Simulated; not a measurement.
# Tb, PBE: a self-consistent calculation at fixed positions

Program: an electronic-structure code (development build), plane waves with its own PAW datasets. The cell is a known structure type with other elements put in, then strained and with its atoms displaced. It was generated, and needn't be a real material.

## Input

Lengths are in Å, energies in eV and positions fractional. Keys for the starting density, mixing and convergence are left out.

```yaml
crystal:
  lattice:
    - [0.027779, 2.385142, 2.425938]
    - [2.47375, 0.018255, 2.435461]
    - [2.490114, 2.411029, 0.001892]
  atoms:
    - { symbol: Tb, position: [0.930465, 0.054772, 0.08302] }
kpoints:
  mp_grid: { grid: [6, 6, 6], shift: [0.5, 0.0, 0.0] }
magnetization:
  spin_polarized: false
scf:
  occupations: { method: fermi_dirac }
  lower_state_search: "off"
hamiltonian:
  pseudopotentials: { kind: paw }
  xc: pbe
basis:
  ecutwfc: 420
```

## Result

- Free energy: -9938.7254 eV per cell, -9938.7254 eV per atom (its zero depends on the PAW datasets)
- Energy extrapolated to zero smearing: -9938.3516 eV per cell
- Valence electrons: 19
- k-points at the start of the run: 108
- Spin: not polarised

Electrons near each atom are the smooth valence density's integral over a sphere (radii in Å: Tb 1.40). The spheres may overlap, only waves up to 11 Å⁻¹ are summed, and the values aren't ionic charges.

| Atom | Electrons |
|---|---|
| Tb 1 | 16.97 |

Long-wave Fourier components of the smooth valence density, as its integral over the cell times exp(-iG·r), in electrons:

| h k l | d, Å | Re | Im |
|---|---|---|---|
| 1 1 1 | 2.822 | 10.1 | -4.60 |
| 0 0 1 | 2.820 | 9.58 | -5.51 |
| 0 1 0 | 2.794 | 10.3 | -3.70 |
| 1 0 0 | 2.780 | 9.90 | 4.62 |
| 0 1 1 | 2.468 | 6.38 | -7.50 |
| 1 1 0 | 2.430 | 9.67 | 0.90 |
| 1 0 1 | 2.389 | 9.52 | -0.81 |
| 1 2 1 | 1.735 | 4.48 | -4.37 |
| 1 1 2 | 1.732 | 3.62 | -5.07 |
| 1 0 -1 | 1.727 | 3.57 | 5.08 |
| 0 1 -1 | 1.706 | 5.97 | 1.07 |
| 1 -1 0 | 1.701 | 4.29 | 4.25 |
| 2 1 1 | 1.701 | 6.03 | 0.05 |
| 1 2 2 | 1.490 | 1.26 | -4.45 |

This state isn't known to be the ground state.
